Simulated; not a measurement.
# Zr4Pd12, LDA: a self-consistent calculation at fixed positions

Program: an electronic-structure code (development build), plane waves with its own PAW datasets. The cell is a crystal's, with a point defect. It was generated, and needn't be a real material.

## Input

Lengths are in Å, energies in eV and positions fractional. Keys for the starting density, mixing and convergence are left out.

```yaml
crystal:
  lattice:
    - [2.778953, 4.808316, 0.001719]
    - [-2.775431, 4.806282, 0.000318]
    - [0.002306, 0.001936, 9.131905]
  atoms:
    - { symbol: Zr, position: [0.99916, 0.004084, 0.012648] }
    - { symbol: Zr, position: [0.013082, 0.000501, 0.511889] }
    - { symbol: Zr, position: [0.296126, 0.388585, 0.259699] }
    - { symbol: Pd, position: [0.664172, 0.691155, 0.754575] }
    - { symbol: Pd, position: [0.828333, 0.865392, 0.245526] }
    - { symbol: Zr, position: [0.146201, 0.679144, 0.763889] }
    - { symbol: Pd, position: [0.374906, 0.879849, 0.243422] }
    - { symbol: Pd, position: [0.238356, 0.117829, 0.758547] }
    - { symbol: Pd, position: [0.818567, 0.340845, 0.260248] }
    - { symbol: Pd, position: [0.649938, 0.164056, 0.714726] }
    - { symbol: Pd, position: [0.553874, 0.478396, 0.997383] }
    - { symbol: Pd, position: [0.499922, 0.99125, 0.513996] }
    - { symbol: Pd, position: [0.022165, 0.521325, 0.012329] }
    - { symbol: Pd, position: [0.451192, 0.53949, 0.52251] }
    - { symbol: Pd, position: [0.536601, 0.990411, 0.005342] }
    - { symbol: Pd, position: [0.017086, 0.505716, 0.477841] }
kpoints:
  mp_grid: { grid: [4, 4, 2], shift: [0.0, 0.0, 0.0] }
magnetization:
  spin_polarized: false
scf:
  occupations: { method: fermi_dirac }
  lower_state_search: "off"
hamiltonian:
  pseudopotentials: { kind: paw }
  xc: lda
basis:
  ecutwfc: 420
```

## Result

- Free energy: -98452.1514 eV per cell, -6153.2595 eV per atom (its zero depends on the PAW datasets)
- Energy extrapolated to zero smearing: -98452.0260 eV per cell
- Valence electrons: 264
- k-points at the start of the run: 20
- Spin: not polarised

Electrons near each atom are the smooth valence density's integral over a sphere (radii in Å: Zr 1.40, Pd 1.40). The spheres may overlap, only waves up to 11 Å⁻¹ are summed, and the values aren't ionic charges.

| Atom | Electrons |
|---|---|
| Zr 1 | 10.35 |
| Zr 2 | 10.36 |
| Zr 3 | 10.34 |
| Pd 4 | 17.61 |
| Pd 5 | 17.71 |
| Zr 6 | 10.38 |
| Pd 7 | 17.57 |
| Pd 8 | 17.69 |
| Pd 9 | 17.54 |
| Pd 10 | 17.77 |
| Pd 11 | 17.49 |
| Pd 12 | 17.68 |
| Pd 13 | 17.60 |
| Pd 14 | 17.68 |
| Pd 15 | 17.59 |
| Pd 16 | 17.65 |

Long-wave Fourier components of the smooth valence density, as the integral over the cell of the density times exp(-iG·r), in electrons:

| h k l | d, Å | Re | Im |
|---|---|---|---|
| 0 0 1 | 9.132 | -1.63 | -0.55 |
| 1 0 0 | 4.811 | -20.6 | 10.4 |
| 0 1 0 | 4.808 | 3.93 | 7.86 |
| 1 1 0 | 4.807 | -21.6 | -2.68 |
| 0 0 2 | 4.566 | 0.13 | -9.58 |
| 1 0 1 | 4.258 | 7.15 | -7.29 |
| 1 0 -1 | 4.255 | -3.10 | 24.7 |
| 0 1 -1 | 4.255 | -4.25 | -3.86 |
| 1 1 1 | 4.255 | -4.06 | -4.30 |
| 0 1 1 | 4.254 | 3.60 | 5.55 |
| 1 1 -1 | 4.253 | 0.55 | 1.89 |
| 1 0 2 | 3.313 | 1.31 | 0.14 |
| 1 1 2 | 3.311 | 3.40 | 7.08 |
| 0 1 -2 | 3.311 | -22.9 | 10.8 |

This state isn't known to be the ground state.
